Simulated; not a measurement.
# P4Ni4Y2, PBE: a self-consistent calculation at fixed positions

Program: an electronic-structure code (development build), plane waves with its own PAW datasets. The cell is strained, with displaced atoms. It was generated, and needn't be a real material.

## Input

Lengths are in Å, energies in eV and positions fractional. Keys for the starting density, mixing and convergence are left out.

```yaml
crystal:
  lattice:
    - [-1.955065, 1.829407, 4.740138]
    - [3.865284, 0.035073, -0.033048]
    - [2.025211, 5.834351, -4.854263]
  atoms:
    - { symbol: P, position: [0.062837, 0.373177, 0.315972] }
    - { symbol: P, position: [0.54794, 0.363875, 0.785132] }
    - { symbol: P, position: [0.42557, 0.570267, 0.201295] }
    - { symbol: P, position: [0.956952, 0.661027, 0.67847] }
    - { symbol: Ni, position: [0.102153, 0.260277, 0.623922] }
    - { symbol: Ni, position: [0.624331, 0.158759, 0.123612] }
    - { symbol: Ni, position: [0.396053, 0.738178, 0.879964] }
    - { symbol: Ni, position: [0.844231, 0.733376, 0.343156] }
    - { symbol: "Y", position: [0.973, 0.948703, 0.987392] }
    - { symbol: "Y", position: [0.490288, 0.042697, 0.473206] }
kpoints:
  mp_grid: { grid: [4, 5, 3], shift: [0.0, 0.0, 0.0] }
magnetization:
  spin_polarized: false
scf:
  occupations: { method: fermi_dirac }
  lower_state_search: "off"
hamiltonian:
  pseudopotentials: { kind: paw }
  xc: pbe
basis:
  ecutwfc: 420
```

## Result

- Free energy: -34087.8938 eV per cell, -3408.7894 eV per atom (its zero depends on the PAW datasets)
- Energy extrapolated to zero smearing: -34087.8303 eV per cell
- Valence electrons: 114
- k-points at the start of the run: 31
- Spin: not polarised

Electrons near each atom are the smooth valence density's integral over a sphere (radii in Å: P 1.39, Ni 1.38, Y 1.40). The spheres may overlap, only waves up to 11 Å⁻¹ are summed, and the values aren't ionic charges.

| Atom | Electrons |
|---|---|
| P 1 | 5.13 |
| P 2 | 4.97 |
| P 3 | 5.37 |
| P 4 | 5.10 |
| Ni 5 | 18.38 |
| Ni 6 | 18.16 |
| Ni 7 | 18.11 |
| Ni 8 | 18.40 |
| Y 9 | 8.98 |
| Y 10 | 9.10 |

Long-wave Fourier components of the smooth valence density, as its integral over the cell times exp(-iG·r), in electrons:

| h k l | d, Å | Re | Im |
|---|---|---|---|
| 0 0 1 | 7.178 | 1.81 | -3.33 |
| 1 0 0 | 4.813 | -2.34 | 5.21 |
| 1 0 -1 | 4.750 | -47.8 | -0.44 |
| 1 -1 -1 | 3.600 | 4.67 | 2.44 |
| 0 0 2 | 3.589 | 0.46 | 1.48 |
| 0 1 0 | 3.559 | 9.72 | 2.09 |
| 1 0 1 | 3.517 | 6.84 | 3.94 |
| 1 0 -2 | 3.445 | -2.30 | 2.34 |
| 0 1 1 | 3.402 | 9.16 | 2.19 |
| 1 -1 0 | 3.372 | -1.95 | 8.58 |
| 1 -1 -2 | 3.083 | -10.0 | -4.82 |
| 0 1 -1 | 3.011 | 3.47 | 11.9 |
| 0 1 2 | 2.745 | -33.9 | -10.0 |
| 1 -1 1 | 2.696 | -34.7 | 5.29 |

This state isn't known to be the ground state.
